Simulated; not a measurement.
# Ca4Ga4Pt4, PBE: a self-consistent calculation at fixed positions

Program: an electronic-structure code (development build), plane waves with its own PAW datasets. The cell is strained, with displaced atoms. It was generated, and needn't be a real material.

## Input

Lengths are in Å, energies in eV and positions fractional. Keys for the starting density, mixing and convergence are left out.

```yaml
crystal:
  lattice:
    - [7.30558, -0.173414, -0.080176]
    - [-0.106911, 4.494597, -0.086529]
    - [-0.084763, -0.148383, 7.554369]
  atoms:
    - { symbol: Ca, position: [0.00496, 0.252818, 0.728405] }
    - { symbol: Ca, position: [0.508792, 0.815534, 0.175101] }
    - { symbol: Ca, position: [0.496679, 0.231298, 0.794511] }
    - { symbol: Ca, position: [0.989182, 0.742438, 0.308716] }
    - { symbol: Ga, position: [0.166241, 0.301393, 0.080866] }
    - { symbol: Ga, position: [0.354895, 0.84175, 0.564989] }
    - { symbol: Ga, position: [0.660127, 0.23863, 0.417003] }
    - { symbol: Ga, position: [0.799951, 0.706887, 0.919831] }
    - { symbol: Pt, position: [0.348239, 0.281041, 0.387434] }
    - { symbol: Pt, position: [0.189214, 0.682174, 0.893264] }
    - { symbol: Pt, position: [0.811655, 0.279135, 0.084963] }
    - { symbol: Pt, position: [0.676523, 0.743019, 0.581981] }
kpoints:
  mp_grid: { grid: [3, 4, 3], shift: [0.0, 0.0, 0.5] }
magnetization:
  spin_polarized: false
scf:
  occupations: { method: fermi_dirac }
  lower_state_search: "off"
hamiltonian:
  pseudopotentials: { kind: paw }
  xc: pbe
basis:
  ecutwfc: 420
```

## Result

- Free energy: -72499.7403 eV per cell, -6041.6450 eV per atom (its zero depends on the PAW datasets)
- Energy extrapolated to zero smearing: -72499.6336 eV per cell
- Valence electrons: 164
- k-points at the start of the run: 19
- Spin: not polarised

Electrons near each atom are the smooth valence density's integral over a sphere (radii in Å: Ca 1.40, Ga 1.40, Pt 1.40). The spheres may overlap, only waves up to 11 Å⁻¹ are summed, and the values aren't ionic charges.

| Atom | Electrons |
|---|---|
| Ca 1 | 8.59 |
| Ca 2 | 8.54 |
| Ca 3 | 8.57 |
| Ca 4 | 8.45 |
| Ga 5 | 12.34 |
| Ga 6 | 12.30 |
| Ga 7 | 12.40 |
| Ga 8 | 12.23 |
| Pt 9 | 17.12 |
| Pt 10 | 17.07 |
| Pt 11 | 17.08 |
| Pt 12 | 17.08 |

Long-wave Fourier components of the smooth valence density, as the integral over the cell of the density times exp(-iG·r), in electrons:

| h k l | d, Å | Re | Im |
|---|---|---|---|
| 0 0 1 | 7.549 | 1.91 | -0.86 |
| 1 0 0 | 7.298 | -8.60 | 3.62 |
| 1 0 -1 | 5.310 | 31.2 | -2.68 |
| 1 0 1 | 5.186 | 32.7 | 1.53 |
| 0 1 0 | 4.488 | -8.27 | -2.94 |
| 0 1 -1 | 3.927 | 8.70 | -2.65 |
| 1 -1 0 | 3.908 | -8.77 | 0.89 |
| 0 1 1 | 3.792 | -35.2 | -2.97 |
| 0 0 2 | 3.774 | 19.7 | 5.13 |
| 1 1 0 | 3.743 | -13.9 | 0.96 |
| 2 0 0 | 3.649 | -24.2 | -0.17 |
| 1 -1 1 | 3.502 | -12.6 | 8.78 |
| 1 -1 -1 | 3.440 | -8.01 | 10.1 |
| 1 1 -1 | 3.416 | -2.85 | -0.04 |

This state isn't known to be the ground state.
